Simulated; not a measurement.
# Al2LuGe2, a composed functional: a self-consistent calculation at fixed positions

Program: an electronic-structure code (development build), plane waves with its own PAW datasets. The cell is a known structure type with other elements put in, at an estimated volume, with no exact symmetry. It was generated, and needn't be a real material.

## Input

Lengths are in Å, energies in eV and positions fractional. Keys for the starting density, mixing and convergence are left out.

```yaml
crystal:
  lattice:
    - [4.10864773, 0.00017022, 0.00045458]
    - [-2.05417617, 3.55844752, 0.00017923]
    - [0.00072192, 0.00074595, 6.53381974]
  atoms:
    - { symbol: Al, position: [0.314792, 0.694336, 0.612879] }
    - { symbol: Al, position: [0.684163, 0.318618, 0.362859] }
    - { symbol: Lu, position: [0.956449, 0.982844, 0.005738] }
    - { symbol: Ge, position: [0.288496, 0.672107, 0.237462] }
    - { symbol: Ge, position: [0.679512, 0.32928, 0.748801] }
kpoints:
  mp_grid: { grid: [5, 5, 3], shift: [0.0, 0.0, 0.5] }
magnetization:
  spin_polarized: false
scf:
  occupations: { method: fermi_dirac }
  lower_state_search: "off"
hamiltonian:
  pseudopotentials: { kind: paw }
  xc: { exchange: { pbe: 0.68, rpbe: 0.32 }, correlation: pbe }
basis:
  ecutwfc: 420
```

## Result

- Free energy: -24407.8645 eV per cell, -4881.5729 eV per atom (its zero depends on the PAW datasets)
- Energy extrapolated to zero smearing: -24407.8400 eV per cell
- Valence electrons: 59
- k-points at the start of the run: 38
- Spin: not polarised

Electrons near each atom are the smooth valence density's integral over a sphere (radii in Å: Al 1.40, Lu 1.40, Ge 1.40). The spheres may overlap, only waves up to 11 Å⁻¹ are summed, and the values aren't ionic charges.

| Atom | Electrons |
|---|---|
| Al 1 | 2.27 |
| Al 2 | 2.33 |
| Lu 3 | 22.91 |
| Ge 4 | 13.43 |
| Ge 5 | 13.32 |

Long-wave Fourier components of the smooth valence density, as its integral over the cell times exp(-iG·r), in electrons:

| h k l | d, Å | Re | Im |
|---|---|---|---|
| 0 0 1 | 6.534 | 20.6 | -1.01 |
| 0 1 0 | 3.558 | 7.90 | 2.10 |
| 1 0 0 | 3.558 | 10.3 | 4.38 |
| 1 -1 0 | 3.558 | 3.04 | 1.56 |
| 0 0 2 | 3.267 | -2.38 | -3.07 |
| 1 0 1 | 3.125 | -0.68 | 1.50 |
| 0 1 1 | 3.125 | 34.2 | 1.92 |
| 1 -1 1 | 3.125 | 31.5 | 4.38 |
| 0 1 -1 | 3.125 | 0.58 | 3.25 |
| 1 -1 -1 | 3.125 | 3.17 | 2.54 |
| 1 0 -1 | 3.125 | 34.7 | 6.48 |
| 1 0 2 | 2.407 | 18.8 | 3.78 |
| 0 1 2 | 2.407 | 23.8 | 1.25 |
| 1 -1 2 | 2.406 | 26.6 | 3.67 |

This state isn't known to be the ground state.
